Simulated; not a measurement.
# CsH, PBE: a self-consistent calculation at fixed positions

Program: an electronic-structure code (development build), plane waves with its own PAW datasets. The cell matches entry 9008622 of the Crystallography Open Database, at 1.026 times its volume per atom.

## Input

Lengths are in Å, energies in eV and positions fractional. Keys for the starting density, mixing and convergence are left out.

```yaml
crystal:
  lattice:
    - [0.0, 3.215691, 3.215691]
    - [3.215691, 0.0, 3.215691]
    - [3.215691, 3.215691, 0.0]
  atoms:
    - { symbol: Cs, position: [0.0, 0.0, 0.0] }
    - { symbol: H, position: [0.5, 0.5, 0.5] }
kpoints:
  mp_grid: { grid: [5, 5, 5], shift: [0.0, 0.0, 0.0] }
magnetization:
  spin_polarized: false
scf:
  occupations: { method: fermi_dirac, width: 0.064 }
  lower_state_search: "off"
hamiltonian:
  pseudopotentials: { kind: paw }
  xc: pbe
basis:
  ecutwfc: 420
```

## Result

- Free energy: -5686.9576 eV per cell, -2843.4788 eV per atom (its zero depends on the PAW datasets)
- Energy extrapolated to zero smearing: -5686.9576 eV per cell
- Valence electrons: 10
- k-points at the start of the run: 10
- Spin: not polarised

Electrons near each atom are the smooth valence density's integral over a sphere (radii in Å: Cs 1.40, H 0.66). The spheres may overlap, only waves up to 11 Å⁻¹ are summed, and the values aren't ionic charges.

| Atom | Electrons |
|---|---|
| Cs 1 | 6.69 |
| H 2 | 0.59 |

Long-wave Fourier components of the smooth valence density, as its integral over the cell times exp(-iG·r), in electrons:

| h k l | d, Å | Re | Im |
|---|---|---|---|
| 0 1 0 | 3.713 | 3.26 | 0.00 |
| 1 0 0 | 3.713 | 3.26 | 0.00 |
| 1 1 1 | 3.713 | 3.26 | 0.00 |
| 0 0 1 | 3.713 | 3.26 | 0.00 |
| 0 1 1 | 3.216 | 4.37 | 0.00 |
| 1 0 1 | 3.216 | 4.37 | 0.00 |
| 1 1 0 | 3.216 | 4.37 | 0.00 |
| 1 2 1 | 2.274 | 1.84 | 0.00 |
| 2 1 1 | 2.274 | 1.84 | 0.00 |
| 1 1 2 | 2.274 | 1.84 | 0.00 |
| 1 -1 0 | 2.274 | 1.84 | 0.00 |
| 0 1 -1 | 2.274 | 1.84 | 0.00 |
| 1 0 -1 | 2.274 | 1.84 | 0.00 |
| 2 2 1 | 1.939 | 0.09 | 0.00 |

This state isn't known to be the ground state.
